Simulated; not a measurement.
# O3CrCe, PBE +U: a self-consistent calculation at fixed positions

Program: an electronic-structure code (development build), plane waves with its own PAW datasets. The cell matches entry 4124862 of the Crystallography Open Database, at 0.973 times its volume per atom.

## Input

Lengths are in Å, energies in eV and positions fractional. Keys for the starting density, mixing and convergence are left out.

```yaml
crystal:
  lattice:
    - [3.854749, 0.0, 0.0]
    - [0.0, 3.854749, 0.0]
    - [0.0, 0.0, 3.854749]
  symmetry: { detect: false, time_reversal: true }
  atoms:
    - { symbol: O, position: [0.5, 0.5, 0.0] }
    - { symbol: O, position: [0.0, 0.5, 0.5] }
    - { symbol: O, position: [0.5, 0.0, 0.5] }
    - { symbol: Cr, position: [0.5, 0.5, 0.5], spin: 3.0 }
    - { symbol: Ce, position: [0.0, 0.0, 0.0], spin: 1.0 }
kpoints:
  mp_grid: { grid: [5, 5, 5], shift: [0.0, 0.0, 0.0] }
magnetization:
  spin_polarized: true
scf:
  occupations: { method: fermi_dirac }
  lower_state_search: standard
hamiltonian:
  pseudopotentials: { kind: paw }
  xc: pbe
  hubbard:
    projectors: all-electron-ortho-atomic
    sites:
      - { species: Ce, l: f, u_eff: 5.64 }
      - { species: Cr, l: d, u_eff: 2.67 }
    double_counting: amf
basis:
  ecutwfc: 420
```

## Result

- Free energy: -11664.1532 eV per cell, -2332.8306 eV per atom (its zero depends on the PAW datasets)
- Energy extrapolated to zero smearing: -11664.1526 eV per cell
- Valence electrons: 44
- k-points at the start of the run: 63
- Spin: collinear
- Total spin moment of the cell: about 2.0 μB

Electrons near each atom are the smooth valence density's integral over a sphere (radii in Å: O 0.95, Cr 1.40, Ce 1.40). The spheres may overlap, only waves up to 11 Å⁻¹ are summed, and the values aren't ionic charges. The spin moments are the program's own, from other spheres that don't overlap.

| Atom | Electrons | Spin moment, μB |
|---|---|---|
| O 1 | 5.75 | 0.08 |
| O 2 | 5.75 | 0.08 |
| O 3 | 5.75 | 0.08 |
| Cr 4 | 14.67 | 2.14 |
| Ce 5 | 9.22 | -0.90 |

Long-wave Fourier components of the smooth valence density, as the integral over the cell of the density times exp(-iG·r), in electrons:

| h k l | d, Å | Re | Im |
|---|---|---|---|
| 0 0 1 | 3.855 | -9.30 | 0.00 |
| 0 1 0 | 3.855 | -9.30 | 0.00 |
| 1 0 0 | 3.855 | -9.30 | 0.00 |
| 0 1 1 | 2.726 | 8.37 | 0.00 |
| 0 1 -1 | 2.726 | 8.36 | 0.00 |
| 1 0 1 | 2.726 | 8.36 | 0.00 |
| 1 0 -1 | 2.726 | 8.37 | 0.00 |
| 1 1 0 | 2.726 | 8.37 | 0.00 |
| 1 -1 0 | 2.726 | 8.36 | 0.00 |
| 1 1 1 | 2.225 | 5.42 | 0.00 |
| 1 1 -1 | 2.225 | 5.42 | 0.00 |
| 1 -1 1 | 2.225 | 5.45 | 0.00 |
| 1 -1 -1 | 2.225 | 5.42 | 0.00 |
| 0 0 2 | 1.927 | 16.3 | 0.00 |

This state isn't known to be the ground state. An open f shell has many self-consistent states, and a run often ends in a higher one.
